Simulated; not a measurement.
# BaMn2O3, PBEsol: a self-consistent calculation at fixed positions

Program: an electronic-structure code (development build), plane waves with its own PAW datasets. The cell is strained, with displaced atoms. It was generated, and needn't be a real material.

## Input

Lengths are in Å, energies in eV and positions fractional. Keys for the starting density, mixing and convergence are left out.

```yaml
crystal:
  lattice:
    - [0.05864, -0.003153, 3.31896]
    - [-0.058782, -4.346546, 0.003893]
    - [5.391926, 2.248357, -1.5709]
  symmetry: { detect: false, time_reversal: true }
  atoms:
    - { symbol: Ba, position: [0.53305, 0.020894, 0.026641] }
    - { symbol: Mn, position: [0.195213, 0.678551, 0.345428], spin: 4.5 }
    - { symbol: Mn, position: [0.899892, 0.316367, 0.644553], spin: 4.5 }
    - { symbol: O, position: [0.208316, 0.206681, 0.398608] }
    - { symbol: O, position: [0.792734, 0.830482, 0.602276] }
    - { symbol: O, position: [0.081384, 0.515872, 0.996795] }
kpoints:
  mp_grid: { grid: [6, 5, 4], shift: [0.5, 0.0, 0.5] }
magnetization:
  spin_polarized: true
  magnetic_field: -40.79
scf:
  occupations: { method: fermi_dirac, width: 0.0162 }
  lower_state_search: standard
hamiltonian:
  pseudopotentials: { kind: paw }
  xc: pbesol
basis:
  ecutwfc: 420
```

## Result

- Free energy: -15284.9846 eV per cell, -2547.4974 eV per atom (its zero depends on the PAW datasets)
- Energy extrapolated to zero smearing: -15284.9846 eV per cell
- Valence electrons: 58
- k-points at the start of the run: 60
- Spin: collinear
- Total spin moment of the cell: about 0.0 μB

Electrons near each atom are the smooth valence density's integral over a sphere (radii in Å: Ba 1.40, Mn 1.40, O 0.95). The spheres may overlap, only waves up to 11 Å⁻¹ are summed, and the values aren't ionic charges. The spin moments are the program's own, from other spheres that don't overlap.

| Atom | Electrons | Spin moment, μB |
|---|---|---|
| Ba 1 | 7.53 | 0.00 |
| Mn 2 | 14.61 | -3.48 |
| Mn 3 | 14.76 | 3.48 |
| O 4 | 5.70 | 0.03 |
| O 5 | 5.63 | -0.03 |
| O 6 | 5.73 | -0.01 |

Long-wave Fourier components of the smooth valence density, as its integral over the cell times exp(-iG·r), in electrons:

| h k l | d, Å | Re | Im |
|---|---|---|---|
| 0 0 1 | 5.388 | -12.0 | -1.50 |
| 0 1 -1 | 4.069 | -8.83 | 0.68 |
| 0 1 0 | 3.993 | -5.99 | -0.78 |
| 1 0 0 | 3.202 | 15.1 | -5.31 |
| 1 0 -1 | 3.140 | 9.53 | -4.22 |
| 0 1 -2 | 2.806 | 11.7 | 1.02 |
| 0 1 1 | 2.732 | 10.4 | 1.29 |
| 0 0 2 | 2.694 | 3.26 | -1.12 |
| 1 1 -1 | 2.640 | -15.7 | 7.77 |
| 1 -1 0 | 2.634 | -16.0 | 8.54 |
| 1 0 1 | 2.480 | -22.4 | 3.85 |
| 1 -1 1 | 2.408 | -4.97 | -0.84 |
| 1 0 -2 | 2.396 | -20.9 | 3.73 |
| 1 1 0 | 2.381 | -2.70 | 1.16 |

This state isn't known to be the ground state.
